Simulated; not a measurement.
# Li2P2H4O4, r2SCAN: a self-consistent calculation at fixed positions

Program: an electronic-structure code (development build), plane waves with its own PAW datasets. The cell is strained, with displaced atoms. It was generated, and needn't be a real material.

## Input

Lengths are in Å, energies in eV and positions fractional. Keys for the starting density, mixing and convergence are left out.

```yaml
crystal:
  lattice:
    - [-0.026727, 5.444932, 0.140258]
    - [4.852863, -2.746008, -0.103218]
    - [2.164866, -0.174425, -6.334232]
  atoms:
    - { symbol: Li, position: [0.250905, 0.002035, 0.996598] }
    - { symbol: Li, position: [0.743697, 0.987378, 0.001119] }
    - { symbol: P, position: [0.802331, 0.615008, 0.730103] }
    - { symbol: P, position: [0.189713, 0.380019, 0.269301] }
    - { symbol: H, position: [0.667704, 0.693795, 0.580063] }
    - { symbol: H, position: [0.972176, 0.307433, 0.422462] }
    - { symbol: H, position: [0.338537, 0.305732, 0.418746] }
    - { symbol: H, position: [0.029324, 0.692355, 0.583276] }
    - { symbol: O, position: [0.914148, 0.823802, 0.857135] }
    - { symbol: O, position: [0.082524, 0.170926, 0.148228] }
    - { symbol: O, position: [0.641854, 0.285335, 0.845685] }
    - { symbol: O, position: [0.355085, 0.715347, 0.157623] }
kpoints:
  mp_grid: { grid: [4, 4, 3], shift: [0.0, 0.5, 0.0] }
magnetization:
  spin_polarized: false
scf:
  occupations: { method: gaussian, width: 0.0171 }
  lower_state_search: "off"
hamiltonian:
  pseudopotentials: { kind: paw }
  xc: r2scan
basis:
  ecutwfc: 500
```

## Result

- Free energy: -4273.5448 eV per cell, -356.1287 eV per atom (its zero depends on the PAW datasets)
- Energy extrapolated to zero smearing: -4273.5448 eV per cell
- Valence electrons: 44
- k-points at the start of the run: 24
- Spin: not polarised

Electrons near each atom are the smooth valence density's integral over a sphere (radii in Å: Li 1.40, P 1.39, H 0.66, O 0.95). The spheres may overlap, only waves up to 11 Å⁻¹ are summed, and the values aren't ionic charges.

| Atom | Electrons |
|---|---|
| Li 1 | 3.38 |
| Li 2 | 3.33 |
| P 3 | 7.80 |
| P 4 | 7.81 |
| H 5 | 0.87 |
| H 6 | 0.78 |
| H 7 | 0.84 |
| H 8 | 0.78 |
| O 9 | 5.92 |
| O 10 | 5.94 |
| O 11 | 5.91 |
| O 12 | 5.89 |

Long-wave Fourier components of the smooth valence density, as its integral over the cell times exp(-iG·r), in electrons:

| h k l | d, Å | Re | Im |
|---|---|---|---|
| 0 0 1 | 6.313 | 14.3 | -0.14 |
| 1 0 0 | 4.690 | 5.48 | 0.08 |
| 1 -1 0 | 4.658 | 5.51 | -0.16 |
| 0 1 0 | 4.569 | 1.68 | 0.17 |
| 0 1 1 | 4.466 | 3.59 | 0.05 |
| 1 -1 -1 | 4.198 | -16.0 | -0.23 |
| 1 0 1 | 4.012 | -15.4 | -0.08 |
| 1 0 -1 | 3.558 | 15.8 | 0.34 |
| 1 -1 1 | 3.418 | 15.6 | -0.18 |
| 0 1 -1 | 3.230 | 9.46 | 0.40 |
| 0 0 2 | 3.156 | -4.01 | 0.18 |
| 0 1 2 | 3.123 | 8.72 | 0.17 |
| 1 -1 -2 | 2.916 | -9.90 | -0.31 |
| 1 0 2 | 2.784 | -9.28 | 0.16 |

This state isn't known to be the ground state.
